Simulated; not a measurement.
# Ni4As4S4, PBE with spin-orbit coupling: a self-consistent calculation at fixed positions

Program: an electronic-structure code (development build), plane waves with its own PAW datasets. The cell is a known structure type with other elements put in, then strained and with its atoms displaced. It was generated, and needn't be a real material.

## Input

Lengths are in Å, energies in eV and positions fractional. Keys for the starting density, mixing and convergence are left out.

```yaml
crystal:
  lattice:
    - [5.600098, -0.006862, 0.013731]
    - [-0.006869, 5.585468, 0.002506]
    - [0.013726, 0.002503, 5.560848]
  atoms:
    - { symbol: Ni, position: [0.997951, 0.254329, 0.003526] }
    - { symbol: Ni, position: [0.026602, 0.73918, 0.492861] }
    - { symbol: Ni, position: [0.499187, 0.251858, 0.503181] }
    - { symbol: Ni, position: [0.499107, 0.740396, 0.00064] }
    - { symbol: As, position: [0.617255, 0.877482, 0.625045] }
    - { symbol: As, position: [0.369428, 0.143294, 0.119879] }
    - { symbol: As, position: [0.861969, 0.86509, 0.102286] }
    - { symbol: As, position: [0.12339, 0.132715, 0.61675] }
    - { symbol: S, position: [0.383598, 0.62489, 0.379432] }
    - { symbol: S, position: [0.609955, 0.364839, 0.872411] }
    - { symbol: S, position: [0.117599, 0.636547, 0.891519] }
    - { symbol: S, position: [0.881671, 0.362718, 0.396062] }
kpoints:
  mp_grid: { grid: [3, 3, 3], shift: [0.5, 0.5, 0.0] }
magnetization:
  noncollinear: true
  spin_orbit: true
scf:
  occupations: { method: fermi_dirac }
hamiltonian:
  pseudopotentials: { kind: paw_fr }
  xc: pbe
basis:
  ecutwfc: 420
```

## Result

- Free energy: -46396.7490 eV per cell, -3866.3957 eV per atom (its zero depends on the PAW datasets)
- Energy extrapolated to zero smearing: -46396.6311 eV per cell
- Valence electrons: 156
- k-points at the start of the run: 14
- Spin: spinor wavefunctions, with every site's spin moment under 0.01 μB

Electrons near each atom are the smooth valence density's integral over a sphere (radii in Å: Ni 1.38, As 1.40, S 1.32). The spheres may overlap, only waves up to 11 Å⁻¹ are summed, and the values aren't ionic charges.

| Atom | Electrons |
|---|---|
| Ni 1 | 18.08 |
| Ni 2 | 18.03 |
| Ni 3 | 18.28 |
| Ni 4 | 18.21 |
| As 5 | 14.20 |
| As 6 | 14.28 |
| As 7 | 14.32 |
| As 8 | 14.32 |
| S 9 | 5.53 |
| S 10 | 5.52 |
| S 11 | 5.51 |
| S 12 | 5.51 |

Long-wave Fourier components of the smooth valence density, as the integral over the cell of the density times exp(-iG·r), in electrons:

| h k l | d, Å | Re | Im |
|---|---|---|---|
| 1 0 0 | 5.600 | -1.19 | -2.79 |
| 0 1 0 | 5.585 | 19.7 | -1.29 |
| 0 0 1 | 5.561 | 0.83 | 0.63 |
| 1 -1 0 | 3.959 | 14.2 | 1.39 |
| 1 0 1 | 3.956 | -0.62 | 2.69 |
| 1 1 0 | 3.950 | -15.4 | 0.77 |
| 0 1 1 | 3.943 | -0.09 | 3.20 |
| 0 1 -1 | 3.939 | -0.23 | 0.00 |
| 1 0 -1 | 3.936 | 1.32 | 4.59 |
| 1 -1 1 | 3.230 | -4.75 | 35.2 |
| 1 1 1 | 3.226 | 7.98 | -34.0 |
| 1 -1 -1 | 3.221 | 15.7 | 36.7 |
| 1 1 -1 | 3.214 | -12.0 | -34.7 |
| 2 0 0 | 2.800 | 51.9 | -3.81 |

This state isn't known to be the ground state.
